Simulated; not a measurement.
# Ni4Hf8, PBE: a self-consistent calculation at fixed positions

Program: an electronic-structure code (development build), plane waves with its own PAW datasets. The cell is strained, with displaced atoms. It was generated, and needn't be a real material.

## Input

Lengths are in Å, energies in eV and positions fractional. Keys for the starting density, mixing and convergence are left out.

```yaml
crystal:
  lattice:
    - [-6.40241, 0.028375, 5.052829]
    - [3.195578, -2.937807, 2.50225]
    - [3.25434, 3.083706, 2.608517]
  atoms:
    - { symbol: Ni, position: [0.128719, 0.123561, 0.139017] }
    - { symbol: Ni, position: [0.629132, 0.625119, 0.624849] }
    - { symbol: Ni, position: [0.378803, 0.376477, 0.373125] }
    - { symbol: Ni, position: [0.873383, 0.886137, 0.871529] }
    - { symbol: Hf, position: [0.414376, 0.911339, 0.245619] }
    - { symbol: Hf, position: [0.92025, 0.414648, 0.74288] }
    - { symbol: Hf, position: [0.330324, 0.505047, 0.818782] }
    - { symbol: Hf, position: [0.832756, 0.007267, 0.326275] }
    - { symbol: Hf, position: [0.084204, 0.576836, 0.266927] }
    - { symbol: Hf, position: [0.590924, 0.090239, 0.765143] }
    - { symbol: Hf, position: [0.171476, 0.992577, 0.66179] }
    - { symbol: Hf, position: [0.673661, 0.490077, 0.181189] }
kpoints:
  mp_grid: { grid: [3, 4, 4], shift: [0.0, 0.5, 0.0] }
magnetization:
  spin_polarized: false
scf:
  occupations: { method: fermi_dirac }
  lower_state_search: "off"
hamiltonian:
  pseudopotentials: { kind: paw }
  xc: pbe
basis:
  ecutwfc: 420
```

## Result

- Free energy: -149132.7497 eV per cell, -12427.7291 eV per atom (its zero depends on the PAW datasets)
- Energy extrapolated to zero smearing: -149132.5634 eV per cell
- Valence electrons: 280
- k-points at the start of the run: 24
- Spin: not polarised

Electrons near each atom are the smooth valence density's integral over a sphere (radii in Å: Ni 1.38, Hf 1.40). The spheres may overlap, only waves up to 11 Å⁻¹ are summed, and the values aren't ionic charges.

| Atom | Electrons |
|---|---|
| Ni 1 | 18.17 |
| Ni 2 | 18.16 |
| Ni 3 | 18.18 |
| Ni 4 | 18.15 |
| Hf 5 | 24.25 |
| Hf 6 | 24.27 |
| Hf 7 | 24.22 |
| Hf 8 | 24.27 |
| Hf 9 | 24.25 |
| Hf 10 | 24.25 |
| Hf 11 | 24.25 |
| Hf 12 | 24.23 |

Long-wave Fourier components of the smooth valence density, as its integral over the cell times exp(-iG·r), in electrons:

| h k l | d, Å | Re | Im |
|---|---|---|---|
| 1 0 0 | 7.936 | 1.23 | 0.52 |
| 0 0 1 | 4.902 | -5.11 | -1.66 |
| 0 1 0 | 4.722 | -0.39 | -2.45 |
| 1 0 -1 | 4.434 | 16.0 | 3.21 |
| 1 -1 0 | 4.352 | 14.9 | 1.58 |
| 0 1 1 | 4.002 | 5.28 | -2.11 |
| 2 0 0 | 3.968 | -6.08 | -0.03 |
| 1 -1 -1 | 3.959 | 0.15 | 2.66 |
| 1 0 1 | 3.950 | -2.83 | 2.50 |
| 1 1 0 | 3.817 | 4.01 | -0.13 |
| 2 0 -1 | 3.299 | 0.33 | 2.27 |
| 2 -1 0 | 3.288 | -0.97 | 1.78 |
| 1 1 1 | 3.281 | -4.79 | 2.65 |
| 2 -1 -1 | 3.212 | -9.86 | 2.00 |

This state isn't known to be the ground state.
